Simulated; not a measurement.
# Fe12B4, a composed functional: a self-consistent calculation at fixed positions

Program: an electronic-structure code (development build), plane waves with its own PAW datasets. The cell is a known structure type with other elements put in, at an estimated volume. It was generated, and needn't be a real material.

## Input

Lengths are in Å, energies in eV and positions fractional. Keys for the starting density, mixing and convergence are left out.

```yaml
crystal:
  lattice:
    - [5.10968, 0.0, 0.0]
    - [0.0, 6.807352, 0.0]
    - [0.0, 0.0, 4.545566]
  atoms:
    - { symbol: Fe, position: [0.19054, 0.05722, 0.33137] }
    - { symbol: Fe, position: [0.30946, 0.94278, 0.83137] }
    - { symbol: Fe, position: [0.69054, 0.44278, 0.16863] }
    - { symbol: Fe, position: [0.80946, 0.55722, 0.66863] }
    - { symbol: Fe, position: [0.80946, 0.94278, 0.66863] }
    - { symbol: Fe, position: [0.69054, 0.05722, 0.16863] }
    - { symbol: Fe, position: [0.30946, 0.55722, 0.83137] }
    - { symbol: Fe, position: [0.19054, 0.44278, 0.33137] }
    - { symbol: Fe, position: [0.03453, 0.25, 0.83714] }
    - { symbol: Fe, position: [0.46547, 0.75, 0.33714] }
    - { symbol: Fe, position: [0.53453, 0.25, 0.66286] }
    - { symbol: Fe, position: [0.96547, 0.75, 0.16286] }
    - { symbol: B, position: [0.90599, 0.25, 0.44807] }
    - { symbol: B, position: [0.59401, 0.75, 0.94807] }
    - { symbol: B, position: [0.40599, 0.25, 0.05193] }
    - { symbol: B, position: [0.09401, 0.75, 0.55193] }
kpoints:
  mp_grid: { grid: [4, 3, 4], shift: [0.5, 0.5, 0.0] }
magnetization:
  spin_polarized: false
scf:
  occupations: { method: gaussian, width: 0.0217 }
  lower_state_search: "off"
hamiltonian:
  pseudopotentials: { kind: paw }
  xc: { exchange: { rpw86: 0.64, b88: 0.36 }, correlation: lyp }
basis:
  ecutwfc: 420
```

## Result

- Free energy: -54625.5354 eV per cell, -3414.0960 eV per atom (its zero depends on the PAW datasets)
- Energy extrapolated to zero smearing: -54625.5320 eV per cell
- Valence electrons: 204
- k-points at the start of the run: 12
- Spin: not polarised

Electrons near each atom are the smooth valence density's integral over a sphere (radii in Å: Fe 1.40, B 1.15). The spheres may overlap, only waves up to 11 Å⁻¹ are summed, and the values aren't ionic charges.

| Atom | Electrons |
|---|---|
| Fe 1 | 16.22 |
| Fe 2 | 16.22 |
| Fe 3 | 16.22 |
| Fe 4 | 16.22 |
| Fe 5 | 16.22 |
| Fe 6 | 16.22 |
| Fe 7 | 16.22 |
| Fe 8 | 16.22 |
| Fe 9 | 16.25 |
| Fe 10 | 16.25 |
| Fe 11 | 16.25 |
| Fe 12 | 16.25 |
| B 13 | 3.37 |
| B 14 | 3.37 |
| B 15 | 3.37 |
| B 16 | 3.37 |

Long-wave Fourier components of the smooth valence density, as its integral over the cell times exp(-iG·r), in electrons:

| h k l | d, Å | Re | Im |
|---|---|---|---|
| 0 1 1 | 3.780 | 9.95 | 0.00 |
| 0 1 -1 | 3.780 | -9.95 | 0.00 |
| 0 2 0 | 3.404 | 18.0 | 0.00 |
| 1 0 1 | 3.396 | 2.03 | 0.00 |
| 1 0 -1 | 3.396 | 2.03 | 0.00 |
| 1 1 1 | 3.039 | 6.58 | 0.00 |
| 1 1 -1 | 3.039 | 6.58 | 0.00 |
| 1 -1 1 | 3.039 | -6.58 | 0.00 |
| 1 -1 -1 | 3.039 | -6.58 | 0.00 |
| 2 0 0 | 2.555 | -21.4 | 0.00 |
| 1 2 1 | 2.404 | -27.5 | 0.00 |
| 1 2 -1 | 2.404 | -27.5 | 0.00 |
| 1 -2 1 | 2.404 | -27.5 | 0.00 |
| 1 -2 -1 | 2.404 | -27.5 | 0.00 |

This state isn't known to be the ground state.
